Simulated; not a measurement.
# SrRe3Mg, r2SCAN: a self-consistent calculation at fixed positions

Program: an electronic-structure code (development build), plane waves with its own PAW datasets. The cell is a known structure type with other elements put in, at an estimated volume. It was generated, and needn't be a real material.

## Input

Lengths are in Å, energies in eV and positions fractional. Keys for the starting density, mixing and convergence are left out.

```yaml
crystal:
  lattice:
    - [0.0, 4.202597, 0.0]
    - [4.202597, 0.0, 0.0]
    - [2.101298, 2.101298, -5.658876]
  atoms:
    - { symbol: Sr, position: [0.0, 0.0, 0.0] }
    - { symbol: Re, position: [0.6108, 0.6108, 0.7784] }
    - { symbol: Re, position: [0.3892, 0.3892, 0.2216] }
    - { symbol: Re, position: [0.75, 0.25, 0.5] }
    - { symbol: Mg, position: [0.25, 0.75, 0.5] }
kpoints:
  mp_grid: { grid: [5, 5, 3], shift: [0.5, 0.5, 0.5] }
magnetization:
  spin_polarized: false
scf:
  occupations: { method: fermi_dirac }
  lower_state_search: "off"
hamiltonian:
  pseudopotentials: { kind: paw }
  xc: r2scan
basis:
  ecutwfc: 500
```

## Result

- Free energy: -38120.7983 eV per cell, -7624.1597 eV per atom (its zero depends on the PAW datasets)
- Energy extrapolated to zero smearing: -38120.7265 eV per cell
- Valence electrons: 65
- k-points at the start of the run: 24
- Spin: not polarised

Electrons near each atom are the smooth valence density's integral over a sphere (radii in Å: Sr 1.40, Re 1.40, Mg 1.40). The spheres may overlap, only waves up to 11 Å⁻¹ are summed, and the values aren't ionic charges.

| Atom | Electrons |
|---|---|
| Sr 1 | 8.16 |
| Re 2 | 13.82 |
| Re 3 | 13.82 |
| Re 4 | 13.68 |
| Mg 5 | 9.45 |

Long-wave Fourier components of the smooth valence density, as its integral over the cell times exp(-iG·r), in electrons:

| h k l | d, Å | Re | Im |
|---|---|---|---|
| 0 0 1 | 5.659 | -9.20 | 0.00 |
| 0 1 0 | 3.940 | -9.96 | -2.44 |
| 1 0 0 | 3.940 | -9.96 | 2.44 |
| 0 1 1 | 3.940 | -9.96 | 2.44 |
| 1 0 1 | 3.940 | -9.96 | -2.44 |
| 1 -1 0 | 2.972 | 5.65 | 0.00 |
| 1 1 1 | 2.972 | 5.65 | 0.00 |
| 0 0 2 | 2.829 | 4.40 | 0.00 |
| 0 1 2 | 2.807 | 11.9 | -0.73 |
| 0 1 -1 | 2.807 | 11.9 | 0.73 |
| 1 0 2 | 2.807 | 11.9 | 0.73 |
| 1 0 -1 | 2.807 | 11.9 | -0.73 |
| 1 1 0 | 2.631 | 20.1 | 0.00 |
| 1 1 2 | 2.631 | 20.1 | 0.00 |

This state isn't known to be the ground state.
